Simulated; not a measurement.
# Au6Rb2Hf2Ag2, PBE: a self-consistent calculation at fixed positions

Program: an electronic-structure code (development build), plane waves with its own PAW datasets. The cell is a known structure type with other elements put in, then strained and with its atoms displaced. It was generated, and needn't be a real material.

## Input

Lengths are in Å, energies in eV and positions fractional. Keys for the starting density, mixing and convergence are left out.

```yaml
crystal:
  lattice:
    - [8.0389, 0.016708, 0.039093]
    - [0.007831, 3.804881, -0.011928]
    - [-3.512568, -0.036005, 8.999759]
  atoms:
    - { symbol: Au, position: [0.1044, 0.759694, 0.871813] }
    - { symbol: Au, position: [0.890714, 0.270815, 0.146149] }
    - { symbol: Rb, position: [0.75408, 0.266624, 0.718478] }
    - { symbol: Rb, position: [0.261587, 0.73734, 0.282414] }
    - { symbol: Au, position: [0.444666, 0.250326, 0.114074] }
    - { symbol: Au, position: [0.540929, 0.742363, 0.872294] }
    - { symbol: Hf, position: [0.702882, 0.772685, 0.161302] }
    - { symbol: Hf, position: [0.303592, 0.246875, 0.832136] }
    - { symbol: Au, position: [0.735562, 0.758273, 0.43024] }
    - { symbol: Au, position: [0.275129, 0.250417, 0.566624] }
    - { symbol: Ag, position: [0.072157, 0.758264, 0.596667] }
    - { symbol: Ag, position: [0.922888, 0.295199, 0.390718] }
kpoints:
  mp_grid: { grid: [3, 5, 2], shift: [0.5, 0.5, 0.0] }
magnetization:
  spin_polarized: false
scf:
  occupations: { method: fermi_dirac, width: 0.064 }
  lower_state_search: "off"
hamiltonian:
  pseudopotentials: { kind: paw }
  xc: pbe
basis:
  ecutwfc: 420
```

## Result

- Free energy: -132050.3141 eV per cell, -11004.1928 eV per atom (its zero depends on the PAW datasets)
- Energy extrapolated to zero smearing: -132050.2704 eV per cell
- Valence electrons: 222
- k-points at the start of the run: 16
- Spin: not polarised

Electrons near each atom are the smooth valence density's integral over a sphere (radii in Å: Au 1.40, Rb 1.40, Hf 1.40, Ag 1.40). The spheres may overlap, only waves up to 11 Å⁻¹ are summed, and the values aren't ionic charges.

| Atom | Electrons |
|---|---|
| Au 1 | 17.98 |
| Au 2 | 18.26 |
| Rb 3 | 7.52 |
| Rb 4 | 7.52 |
| Au 5 | 18.00 |
| Au 6 | 18.03 |
| Hf 7 | 24.39 |
| Hf 8 | 24.34 |
| Au 9 | 18.10 |
| Au 10 | 18.03 |
| Ag 11 | 18.44 |
| Ag 12 | 18.69 |

Long-wave Fourier components of the smooth valence density, as its integral over the cell times exp(-iG·r), in electrons:

| h k l | d, Å | Re | Im |
|---|---|---|---|
| 0 0 1 | 9.017 | 9.82 | -1.13 |
| 1 0 0 | 7.503 | 5.88 | -0.14 |
| 1 0 -1 | 7.170 | -92.1 | 2.54 |
| 1 0 1 | 4.958 | 21.4 | -4.25 |
| 1 0 -2 | 4.676 | -6.74 | -3.67 |
| 0 0 2 | 4.508 | -6.03 | 0.94 |
| 2 0 -1 | 4.012 | -5.93 | -3.56 |
| 0 1 0 | 3.805 | -2.07 | 0.45 |
| 2 0 0 | 3.752 | -22.9 | 6.89 |
| 2 0 -2 | 3.585 | 7.94 | -6.99 |
| 0 1 -1 | 3.514 | 3.93 | -2.05 |
| 0 1 1 | 3.498 | 1.48 | 1.97 |
| 1 1 0 | 3.396 | -34.6 | 0.81 |
| 1 -1 0 | 3.391 | 27.0 | -2.88 |

This state isn't known to be the ground state.
